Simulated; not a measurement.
# O6SrCa2Re, PBE +U: a self-consistent calculation at fixed positions

Program: an electronic-structure code (development build), plane waves with its own PAW datasets. The cell is a known structure type with other elements put in, at an estimated volume. It was generated, and needn't be a real material.

## Input

Lengths are in Å, energies in eV and positions fractional. Keys for the starting density, mixing and convergence are left out.

```yaml
crystal:
  lattice:
    - [0.0, 4.08598803, 4.08598803]
    - [4.08598803, 0.0, 4.08598803]
    - [4.08598803, 4.08598803, 0.0]
  atoms:
    - { symbol: O, position: [0.75, 0.25, 0.25] }
    - { symbol: O, position: [0.25, 0.75, 0.25] }
    - { symbol: O, position: [0.25, 0.75, 0.75] }
    - { symbol: O, position: [0.75, 0.25, 0.75] }
    - { symbol: O, position: [0.25, 0.25, 0.75] }
    - { symbol: O, position: [0.75, 0.75, 0.25] }
    - { symbol: Sr, position: [0.5, 0.5, 0.5] }
    - { symbol: Ca, position: [0.25, 0.25, 0.25] }
    - { symbol: Ca, position: [0.75, 0.75, 0.75] }
    - { symbol: Re, position: [0.0, 0.0, 0.0] }
kpoints:
  mp_grid: { grid: [4, 4, 4], shift: [0.0, 0.0, 0.0] }
magnetization:
  spin_polarized: true
scf:
  occupations: { method: cold, width: 0.1789 }
hamiltonian:
  pseudopotentials: { kind: paw }
  xc: pbe
  hubbard:
    projectors: all-electron-atomic
    sites: [{ species: Re, l: d, u_eff: 0.81 }]
basis:
  ecutwfc: 420
```

## Result

- Free energy: -21452.0160 eV per cell, -2145.2016 eV per atom (its zero depends on the PAW datasets)
- Energy extrapolated to zero smearing: -21452.0148 eV per cell
- Valence electrons: 81
- k-points at the start of the run: 8
- Spin: collinear
- Total spin moment of the cell: about -1.0 μB

Electrons near each atom are the smooth valence density's integral over a sphere (radii in Å: O 0.95, Sr 1.40, Ca 1.40, Re 1.40). The spheres may overlap, only waves up to 11 Å⁻¹ are summed, and the values aren't ionic charges. The spin moments are the program's own, from other spheres that don't overlap.

| Atom | Electrons | Spin moment, μB |
|---|---|---|
| O 1 | 5.68 | 0.00 |
| O 2 | 5.68 | 0.00 |
| O 3 | 5.68 | 0.00 |
| O 4 | 5.68 | 0.00 |
| O 5 | 5.68 | 0.00 |
| O 6 | 5.68 | 0.00 |
| Sr 7 | 9.40 | 0.00 |
| Ca 8 | 8.23 | -0.01 |
| Ca 9 | 8.23 | -0.01 |
| Re 10 | 13.80 | -0.55 |

Eigenvalues of the Hubbard occupation matrices (spin up; spin down):

- Re 10 5d: 0.50 0.50 0.50 0.65 0.65; 0.67 0.67 0.73 0.73 0.73

Long-wave Fourier components of the smooth valence density, as its integral over the cell times exp(-iG·r), in electrons:

| h k l | d, Å | Re | Im |
|---|---|---|---|
| 0 1 0 | 4.718 | 4.04 | 0.00 |
| 1 0 0 | 4.718 | 4.04 | 0.00 |
| 1 1 1 | 4.718 | 4.04 | 0.00 |
| 0 0 1 | 4.718 | 4.04 | 0.00 |
| 0 1 1 | 4.086 | 13.6 | 0.00 |
| 1 0 1 | 4.086 | 13.6 | 0.00 |
| 1 1 0 | 4.086 | 13.6 | 0.00 |
| 1 1 2 | 2.889 | 14.2 | 0.00 |
| 1 -1 0 | 2.889 | 14.2 | 0.00 |
| 0 1 -1 | 2.889 | 14.2 | 0.00 |
| 1 0 -1 | 2.889 | 14.2 | 0.00 |
| 1 2 1 | 2.889 | 14.2 | 0.00 |
| 2 1 1 | 2.889 | 14.2 | 0.00 |
| 0 1 2 | 2.464 | 2.68 | 0.00 |

This state isn't known to be the ground state.
